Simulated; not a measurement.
# ReCu2Cl6, r2SCAN: a self-consistent calculation at fixed positions

Program: an electronic-structure code (development build), plane waves with its own PAW datasets. The cell is a known structure type with other elements put in, at an estimated volume. It was generated, and needn't be a real material.

## Input

Lengths are in Å, energies in eV and positions fractional. Keys for the starting density, mixing and convergence are left out.

```yaml
crystal:
  lattice:
    - [6.413485, 0.0, 0.0]
    - [-3.206742, 5.554246, 0.0]
    - [-3.206742, 1.851415, 5.441407]
  atoms:
    - { symbol: Re, position: [0.5, 0.5, 0.5001] }
    - { symbol: Cu, position: [0.7657, 0.2343, 0.297] }
    - { symbol: Cu, position: [0.2343, 0.7657, 0.703] }
    - { symbol: Cl, position: [0.37217, 0.26833, 0.25641] }
    - { symbol: Cl, position: [0.73167, 0.84743, 0.25641] }
    - { symbol: Cl, position: [0.15257, 0.62783, 0.25641] }
    - { symbol: Cl, position: [0.62783, 0.73167, 0.74359] }
    - { symbol: Cl, position: [0.26833, 0.15257, 0.74359] }
    - { symbol: Cl, position: [0.84743, 0.37217, 0.74359] }
kpoints:
  mp_grid: { grid: [4, 4, 4], shift: [0.0, 0.0, 0.0] }
magnetization:
  spin_polarized: false
scf:
  occupations: { method: fermi_dirac }
  lower_state_search: "off"
hamiltonian:
  pseudopotentials: { kind: paw }
  xc: r2scan
basis:
  ecutwfc: 500
```

## Result

- Free energy: -30649.2137 eV per cell, -3405.4682 eV per atom (its zero depends on the PAW datasets)
- Energy extrapolated to zero smearing: -30649.0881 eV per cell
- Valence electrons: 95
- k-points at the start of the run: 36
- Spin: not polarised

Electrons near each atom are the smooth valence density's integral over a sphere (radii in Å: Re 1.40, Cu 1.40, Cl 1.28). The spheres may overlap, only waves up to 11 Å⁻¹ are summed, and the values aren't ionic charges.

| Atom | Electrons |
|---|---|
| Re 1 | 13.96 |
| Cu 2 | 18.05 |
| Cu 3 | 18.05 |
| Cl 4 | 6.30 |
| Cl 5 | 6.30 |
| Cl 6 | 6.29 |
| Cl 7 | 6.30 |
| Cl 8 | 6.30 |
| Cl 9 | 6.29 |

Long-wave Fourier components of the smooth valence density, as its integral over the cell times exp(-iG·r), in electrons:

| h k l | d, Å | Re | Im |
|---|---|---|---|
| 0 0 1 | 5.441 | -23.5 | 0.01 |
| 0 1 0 | 5.258 | -11.2 | 0.00 |
| 1 0 0 | 5.258 | -11.2 | 0.00 |
| 1 -1 -1 | 5.258 | -11.2 | -0.01 |
| 0 1 1 | 4.592 | -15.7 | -0.01 |
| 1 0 -1 | 4.592 | -15.7 | 0.01 |
| 1 -1 0 | 4.592 | -15.7 | 0.00 |
| 0 1 -1 | 3.289 | 32.6 | 0.01 |
| 1 0 1 | 3.289 | 32.6 | -0.01 |
| 1 -1 -2 | 3.289 | 32.6 | 0.01 |
| 1 1 0 | 3.207 | 28.6 | 0.00 |
| 1 -2 -1 | 3.207 | 28.6 | 0.01 |
| 2 -1 -1 | 3.207 | 28.6 | 0.01 |
| 0 1 2 | 2.815 | 6.97 | 0.01 |

This state isn't known to be the ground state.
